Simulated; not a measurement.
# Ta2O5, r2SCAN with spin-orbit coupling: a self-consistent calculation at fixed positions

Program: an electronic-structure code (development build), plane waves with its own PAW datasets. The cell is strained, with displaced atoms. It was generated, and needn't be a real material.

## Input

Lengths are in Å, energies in eV and positions fractional. Keys for the starting density, mixing and convergence are left out.

```yaml
crystal:
  lattice:
    - [2.68212224, 2.39493875, -0.09564897]
    - [2.62820816, -2.33498858, 0.06262496]
    - [1.89314947, 0.20826542, -5.85444056]
  atoms:
    - { symbol: Ta, position: [0.22038822, 0.20686825, 0.71512652] }
    - { symbol: Ta, position: [0.77117916, 0.77324925, 0.275412] }
    - { symbol: O, position: [0.33647694, 0.03485128, 0.07597703] }
    - { symbol: O, position: [0.98025063, 0.65286257, 0.94059252] }
    - { symbol: O, position: [0.79389619, 0.40197469, 0.66343503] }
    - { symbol: O, position: [0.56525011, 0.19091402, 0.33741437] }
    - { symbol: O, position: [0.20224385, 0.81443473, 0.4945517] }
kpoints:
  mp_grid: { grid: [5, 5, 3], shift: [0.0, 0.5, 0.0] }
magnetization:
  noncollinear: true
  spin_orbit: true
scf:
  occupations: { method: fermi_dirac }
hamiltonian:
  pseudopotentials: { kind: paw_fr }
  xc: r2scan
basis:
  ecutwfc: 500
```

## Result

- Free energy: -22683.2539 eV per cell, -3240.4648 eV per atom (its zero depends on the PAW datasets)
- Energy extrapolated to zero smearing: -22683.2522 eV per cell
- Valence electrons: 56
- k-points at the start of the run: 38
- Spin: spinor wavefunctions, with every site's spin moment under 0.01 μB

Electrons near each atom are the smooth valence density's integral over a sphere (radii in Å: Ta 1.40, O 0.95). The spheres may overlap, only waves up to 11 Å⁻¹ are summed, and the values aren't ionic charges.

| Atom | Electrons |
|---|---|
| Ta 1 | 11.74 |
| Ta 2 | 12.08 |
| O 3 | 5.65 |
| O 4 | 5.71 |
| O 5 | 5.99 |
| O 6 | 6.12 |
| O 7 | 5.84 |

Long-wave Fourier components of the smooth valence density, as its integral over the cell times exp(-iG·r), in electrons:

| h k l | d, Å | Re | Im |
|---|---|---|---|
| 0 0 1 | 5.833 | -4.91 | -0.83 |
| 1 0 0 | 3.449 | 2.98 | -1.57 |
| 0 1 0 | 3.444 | 4.72 | 0.31 |
| 1 0 1 | 3.382 | 11.3 | 6.61 |
| 0 1 1 | 3.209 | 10.2 | -4.68 |
| 0 0 2 | 2.917 | -5.25 | -0.99 |
| 0 1 -1 | 2.771 | -8.17 | 8.80 |
| 1 0 -1 | 2.678 | -5.18 | -8.39 |
| 1 1 1 | 2.634 | 0.04 | 2.38 |
| 1 0 2 | 2.586 | -2.44 | -8.54 |
| 1 1 0 | 2.521 | -9.44 | -0.96 |
| 0 1 2 | 2.434 | -4.52 | 7.11 |
| 1 -1 0 | 2.361 | -1.95 | -14.5 |
| 1 1 2 | 2.296 | -3.91 | 0.68 |

This state isn't known to be the ground state.
